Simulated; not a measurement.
# Cr2Sb2, PBE: a self-consistent calculation at fixed positions

Program: an electronic-structure code (development build), plane waves with its own PAW datasets. The cell matches entry 9008889 of the Crystallography Open Database, at 1.010 times its volume per atom.

## Input

Lengths are in Å, energies in eV and positions fractional. Keys for the starting density, mixing and convergence are left out.

```yaml
crystal:
  lattice:
    - [2.060814, 3.569432, 0.0]
    - [-2.060814, 3.569432, 0.0]
    - [0.0, 0.0, 5.458046]
  atoms:
    - { symbol: Cr, position: [0.0, 0.0, 0.0] }
    - { symbol: Cr, position: [0.0, 0.0, 0.5] }
    - { symbol: Sb, position: [0.33333, 0.33334, 0.25] }
    - { symbol: Sb, position: [0.66666, 0.66667, 0.75] }
kpoints:
  mp_grid: { grid: [5, 5, 4], shift: [0.0, 0.0, 0.0] }
magnetization:
  spin_polarized: false
scf:
  occupations: { method: fermi_dirac }
  lower_state_search: "off"
hamiltonian:
  pseudopotentials: { kind: paw }
  xc: pbe
basis:
  ecutwfc: 420
```

## Result

- Free energy: -19723.0101 eV per cell, -4930.7525 eV per atom (its zero depends on the PAW datasets)
- Energy extrapolated to zero smearing: -19722.8880 eV per cell
- Valence electrons: 58
- k-points at the start of the run: 15
- Spin: not polarised

Electrons near each atom are the smooth valence density's integral over a sphere (radii in Å: Cr 1.40, Sb 1.40). The spheres may overlap, only waves up to 11 Å⁻¹ are summed, and the values aren't ionic charges.

| Atom | Electrons |
|---|---|
| Cr 1 | 13.37 |
| Cr 2 | 13.37 |
| Sb 3 | 13.22 |
| Sb 4 | 13.22 |

Long-wave Fourier components of the smooth valence density, as its integral over the cell times exp(-iG·r), in electrons:

| h k l | d, Å | Re | Im |
|---|---|---|---|
| 1 1 0 | 3.569 | 10.7 | 0.00 |
| 0 1 0 | 3.569 | 10.7 | 0.00 |
| 1 0 0 | 3.569 | 10.7 | 0.00 |
| 0 1 1 | 2.987 | -15.3 | 0.00 |
| 0 1 -1 | 2.987 | 15.3 | 0.00 |
| 1 0 1 | 2.987 | -15.3 | 0.00 |
| 1 0 -1 | 2.987 | 15.3 | 0.00 |
| 1 1 1 | 2.987 | 15.3 | 0.00 |
| 1 1 -1 | 2.987 | -15.3 | 0.00 |
| 0 0 2 | 2.729 | 1.04 | 0.00 |
| 0 1 2 | 2.168 | 20.7 | 0.00 |
| 0 1 -2 | 2.168 | 20.7 | 0.00 |
| 1 0 2 | 2.168 | 20.7 | 0.00 |
| 1 0 -2 | 2.168 | 20.7 | 0.00 |

This state isn't known to be the ground state.
